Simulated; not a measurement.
# Yb3Pd3Ag3, a composed functional: a self-consistent calculation at fixed positions

Program: an electronic-structure code (development build), plane waves with its own PAW datasets. The cell is a known structure type with other elements put in, at an estimated volume. It was generated, and needn't be a real material.

## Input

Lengths are in Å, energies in eV and positions fractional. Keys for the starting density, mixing and convergence are left out.

```yaml
crystal:
  lattice:
    - [3.675017, 6.365316, 0.0]
    - [-3.675017, 6.365316, 0.0]
    - [0.0, 0.0, 3.712629]
  atoms:
    - { symbol: Yb, position: [0.585, 0.415, 0.5] }
    - { symbol: Yb, position: [0.415, 0.0, 0.5] }
    - { symbol: Yb, position: [0.0, 0.585, 0.5] }
    - { symbol: Pd, position: [0.0, 0.0, 0.5] }
    - { symbol: Pd, position: [0.3333, 0.3334, 0.0] }
    - { symbol: Pd, position: [0.6667, 0.6666, 0.0] }
    - { symbol: Ag, position: [0.245, 0.755, 0.0] }
    - { symbol: Ag, position: [0.755, 0.0, 0.0] }
    - { symbol: Ag, position: [0.0, 0.245, 0.0] }
kpoints:
  mp_grid: { grid: [3, 3, 5], shift: [0.0, 0.0, 0.5] }
magnetization:
  spin_polarized: false
scf:
  occupations: { method: fermi_dirac }
  lower_state_search: "off"
hamiltonian:
  pseudopotentials: { kind: paw }
  xc: { exchange: rpw86, correlation: lda }
basis:
  ecutwfc: 420
```

## Result

- Free energy: -86120.4792 eV per cell, -9568.9421 eV per atom (its zero depends on the PAW datasets)
- Energy extrapolated to zero smearing: -86120.2776 eV per cell
- Valence electrons: 183
- k-points at the start of the run: 12
- Spin: not polarised

Electrons near each atom are the smooth valence density's integral over a sphere (radii in Å: Yb 1.40, Pd 1.40, Ag 1.40). The spheres may overlap, only waves up to 11 Å⁻¹ are summed, and the values aren't ionic charges.

| Atom | Electrons |
|---|---|
| Yb 1 | 22.16 |
| Yb 2 | 22.16 |
| Yb 3 | 22.16 |
| Pd 4 | 17.61 |
| Pd 5 | 17.49 |
| Pd 6 | 17.49 |
| Ag 7 | 18.30 |
| Ag 8 | 18.30 |
| Ag 9 | 18.30 |

Long-wave Fourier components of the smooth valence density, as its integral over the cell times exp(-iG·r), in electrons:

| h k l | d, Å | Re | Im |
|---|---|---|---|
| 0 1 0 | 6.365 | 2.65 | 0.00 |
| 1 1 0 | 6.365 | 2.67 | 0.00 |
| 1 0 0 | 6.365 | 2.67 | 0.00 |
| 0 0 1 | 3.713 | 1.82 | 0.00 |
| 1 2 0 | 3.675 | 4.22 | -6.76 |
| 1 -1 0 | 3.675 | 4.22 | -6.76 |
| 2 1 0 | 3.675 | 4.22 | 6.76 |
| 0 1 1 | 3.207 | 1.70 | 0.00 |
| 0 1 -1 | 3.207 | 1.70 | 0.00 |
| 1 1 1 | 3.207 | 1.71 | 0.00 |
| 1 1 -1 | 3.207 | 1.71 | 0.00 |
| 1 0 1 | 3.207 | 1.71 | 0.00 |
| 1 0 -1 | 3.207 | 1.71 | 0.00 |
| 0 2 0 | 3.183 | 20.3 | 0.00 |

This state isn't known to be the ground state.
